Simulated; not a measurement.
# NaMg2Pb2, a composed functional: a self-consistent calculation at fixed positions

Program: an electronic-structure code (development build), plane waves with its own PAW datasets. The cell is a known structure type with other elements put in, then strained and with its atoms displaced. It was generated, and needn't be a real material.

## Input

Lengths are in Å, energies in eV and positions fractional. Keys for the starting density, mixing and convergence are left out.

```yaml
crystal:
  lattice:
    - [4.704215, -0.00378, -0.060061]
    - [-2.355381, 4.205793, 0.159653]
    - [-0.097286, 0.242441, 7.454265]
  atoms:
    - { symbol: Na, position: [0.040125, 0.031146, 0.020037] }
    - { symbol: Mg, position: [0.301149, 0.611816, 0.600144] }
    - { symbol: Mg, position: [0.653418, 0.310701, 0.359936] }
    - { symbol: Pb, position: [0.306307, 0.597899, 0.195687] }
    - { symbol: Pb, position: [0.693446, 0.318038, 0.792364] }
kpoints:
  mp_grid: { grid: [3, 3, 1], shift: [0, 0, 0] }
magnetization:
  spin_polarized: false
scf:
  occupations: { method: fermi_dirac }
hamiltonian:
  pseudopotentials: { kind: paw }
  xc:
    exchange: pbe
    correlation: pbe
    exx: { coeff: 0.155, omega: 0.156 }
basis:
  ecutwfc: 420
```

## Result

The hybrid ran on the mesh above. Its free energy and density were then corrected to a 5×4×3 mesh, by adding the change that a PBE run showed between the two meshes.

- Free energy: -29151.1575 eV per cell, -5830.2315 eV per atom (its zero depends on the PAW datasets)
- Valence electrons: 57
- k-points at the start of the run: 5
- Spin: not polarised

Electrons near each atom are the smooth valence density's integral over a sphere (radii in Å: Na 1.40, Mg 1.40, Pb 1.40). The spheres may overlap, only waves up to 11 Å⁻¹ are summed, and the values aren't ionic charges.

| Atom | Electrons |
|---|---|
| Na 1 | 8.36 |
| Mg 2 | 8.82 |
| Mg 3 | 8.84 |
| Pb 4 | 12.11 |
| Pb 5 | 12.02 |

Long-wave Fourier components of the smooth valence density, as its integral over the cell times exp(-iG·r), in electrons:

| h k l | d, Å | Re | Im |
|---|---|---|---|
| 0 0 1 | 7.441 | 2.43 | -2.48 |
| 0 1 0 | 4.197 | -14.0 | -7.01 |
| 1 -1 0 | 4.104 | -9.35 | 2.89 |
| 1 0 0 | 4.102 | -6.63 | -2.90 |
| 0 1 1 | 3.759 | 14.5 | -0.01 |
| 0 0 2 | 3.721 | -7.00 | -2.68 |
| 1 -1 -1 | 3.677 | 4.43 | 2.46 |
| 1 0 1 | 3.606 | 2.62 | 0.48 |
| 1 0 -1 | 3.580 | 16.5 | -1.52 |
| 0 1 -1 | 3.561 | 5.98 | -2.42 |
| 1 -1 1 | 3.515 | 14.2 | -3.98 |
| 0 1 2 | 2.876 | 28.2 | 6.82 |
| 1 -1 -2 | 2.833 | -6.50 | 5.97 |
| 1 0 2 | 2.768 | -9.31 | -8.17 |

This state isn't known to be the ground state.
